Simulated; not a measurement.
# Ca7N2Tl3, PBE: a self-consistent calculation at fixed positions

Program: an electronic-structure code (development build), plane waves with its own PAW datasets. The cell is strained, with displaced atoms. It was generated, and needn't be a real material.

## Input

Lengths are in Å, energies in eV and positions fractional. Keys for the starting density, mixing and convergence are left out.

```yaml
crystal:
  lattice:
    - [4.910599, -0.002716, 0.017955]
    - [2.462161, -12.453796, 0.029196]
    - [-0.017882, 0.00797, -4.909555]
  atoms:
    - { symbol: Ca, position: [0.973783, 0.018269, 0.968382] }
    - { symbol: "N", position: [0.098391, 0.797423, 0.009675] }
    - { symbol: "N", position: [0.856896, 0.216886, 0.035568] }
    - { symbol: Ca, position: [0.440145, 0.20654, 0.944954] }
    - { symbol: Ca, position: [0.665413, 0.799937, 0.997098] }
    - { symbol: Ca, position: [0.178656, 0.591585, 0.014382] }
    - { symbol: Ca, position: [0.758397, 0.377364, 0.033528] }
    - { symbol: Tl, position: [0.321454, 0.423544, 0.479114] }
    - { symbol: Tl, position: [0.742704, 0.590582, 0.527323] }
    - { symbol: Tl, position: [0.484009, 0.025866, 0.494562] }
    - { symbol: Ca, position: [0.080737, 0.818322, 0.551064] }
    - { symbol: Ca, position: [0.877807, 0.186386, 0.477944] }
kpoints:
  mp_grid: { grid: [4, 2, 4], shift: [0.5, 0.0, 0.0] }
magnetization:
  spin_polarized: false
scf:
  occupations: { method: fermi_dirac }
  lower_state_search: "off"
hamiltonian:
  pseudopotentials: { kind: paw }
  xc: pbe
basis:
  ecutwfc: 420
```

## Result

- Free energy: -47823.5505 eV per cell, -3985.2959 eV per atom (its zero depends on the PAW datasets)
- Energy extrapolated to zero smearing: -47823.4356 eV per cell
- Valence electrons: 119
- k-points at the start of the run: 16
- Spin: not polarised

Electrons near each atom are the smooth valence density's integral over a sphere (radii in Å: Ca 1.40, N 1.02, Tl 1.40). The spheres may overlap, only waves up to 11 Å⁻¹ are summed, and the values aren't ionic charges.

| Atom | Electrons |
|---|---|
| Ca 1 | 8.49 |
| N 2 | 4.72 |
| N 3 | 4.91 |
| Ca 4 | 8.70 |
| Ca 5 | 8.65 |
| Ca 6 | 8.45 |
| Ca 7 | 8.82 |
| Tl 8 | 11.36 |
| Tl 9 | 11.32 |
| Tl 10 | 11.40 |
| Ca 11 | 8.54 |
| Ca 12 | 8.65 |

Long-wave Fourier components of the smooth valence density, as its integral over the cell times exp(-iG·r), in electrons:

| h k l | d, Å | Re | Im |
|---|---|---|---|
| 0 1 0 | 12.452 | 1.08 | -3.95 |
| 0 2 0 | 6.226 | -0.26 | -4.01 |
| 0 0 1 | 4.909 | 1.69 | 2.04 |
| 1 1 0 | 4.819 | 7.00 | 10.9 |
| 1 0 0 | 4.817 | 4.07 | 8.29 |
| 0 1 -1 | 4.572 | 7.01 | -3.81 |
| 0 1 1 | 4.562 | -0.22 | 3.26 |
| 1 2 0 | 4.229 | -1.35 | -8.73 |
| 1 -1 0 | 4.224 | -2.51 | -6.70 |
| 0 3 0 | 4.151 | -9.49 | -2.94 |
| 0 2 -1 | 3.861 | -18.8 | 4.87 |
| 0 2 1 | 3.849 | -14.9 | 2.82 |
| 1 3 0 | 3.499 | -13.5 | 6.96 |
| 1 -2 0 | 3.495 | -12.1 | -6.48 |

This state isn't known to be the ground state.
